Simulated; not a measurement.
# Gd2In2Pd4, PBE +U: a self-consistent calculation at fixed positions

Program: an electronic-structure code (development build), plane waves with its own PAW datasets. The cell matches entry 1523492 of the Crystallography Open Database, at 1.015 times its volume per atom.

## Input

Lengths are in Å, energies in eV and positions fractional. Keys for the starting density, mixing and convergence are left out.

```yaml
crystal:
  lattice:
    - [3.39526869, 6.79053739, 3.39526869]
    - [3.39526869, 0.0, 3.39526869]
    - [-3.39526869, 0.0, 3.39526869]
  atoms:
    - { symbol: Gd, position: [0.0, 0.5, 0.5] }
    - { symbol: Gd, position: [0.5, 0.5, 0.0] }
    - { symbol: In, position: [0.0, 0.0, 0.0] }
    - { symbol: In, position: [0.5, 0.0, 0.5] }
    - { symbol: Pd, position: [0.25, 0.25, 0.0] }
    - { symbol: Pd, position: [0.75, 0.25, 0.5] }
    - { symbol: Pd, position: [0.25, 0.75, 0.5] }
    - { symbol: Pd, position: [0.75, 0.75, 0.0] }
kpoints:
  mp_grid: { grid: [3, 5, 4], shift: [0.5, 0.5, 0.0] }
magnetization:
  spin_polarized: true
scf:
  occupations: { method: fermi_dirac, width: 0.0484 }
hamiltonian:
  pseudopotentials: { kind: paw }
  xc: pbe
  hubbard:
    projectors: all-electron-ortho-atomic
    sites:
      - { species: Gd, l: f, u_eff: 4.51 }
      - { species: Pd, l: d, u_eff: 2.8 }
basis:
  ecutwfc: 420
```

## Result

- Free energy: -57754.1311 eV per cell, -7219.2664 eV per atom (its zero depends on the PAW datasets)
- Energy extrapolated to zero smearing: -57754.1136 eV per cell
- Valence electrons: 134
- k-points at the start of the run: 24
- Spin: collinear
- Total spin moment of the cell: about 14.8 μB

Electrons near each atom are the smooth valence density's integral over a sphere (radii in Å: Gd 1.40, In 1.40, Pd 1.40). The spheres may overlap, only waves up to 11 Å⁻¹ are summed, and the values aren't ionic charges. The spin moments are the program's own, from other spheres that don't overlap.

| Atom | Electrons | Spin moment, μB |
|---|---|---|
| Gd 1 | 15.74 | 7.08 |
| Gd 2 | 15.74 | 7.08 |
| In 3 | 11.52 | 0.03 |
| In 4 | 11.52 | 0.03 |
| Pd 5 | 17.37 | 0.02 |
| Pd 6 | 17.37 | 0.02 |
| Pd 7 | 17.37 | 0.02 |
| Pd 8 | 17.37 | 0.02 |

Long-wave Fourier components of the smooth valence density, as its integral over the cell times exp(-iG·r), in electrons:

| h k l | d, Å | Re | Im |
|---|---|---|---|
| 1 0 -1 | 3.921 | -6.77 | 0.00 |
| 1 0 1 | 3.921 | -6.77 | 0.00 |
| 0 1 0 | 3.921 | -6.77 | 0.00 |
| 2 1 0 | 3.921 | -6.77 | 0.00 |
| 2 0 0 | 3.395 | -11.7 | 0.00 |
| 1 1 1 | 3.395 | -11.7 | 0.00 |
| 1 1 -1 | 3.395 | -11.7 | 0.00 |
| 1 -1 1 | 2.401 | 66.3 | 0.00 |
| 1 -1 -1 | 2.401 | 66.3 | 0.00 |
| 3 1 1 | 2.401 | 66.3 | 0.00 |
| 3 1 -1 | 2.401 | 66.3 | 0.00 |
| 0 0 2 | 2.401 | 66.3 | 0.00 |
| 2 2 0 | 2.401 | 66.3 | 0.00 |
| 2 -1 0 | 2.047 | -3.65 | 0.00 |

This state isn't known to be the ground state.
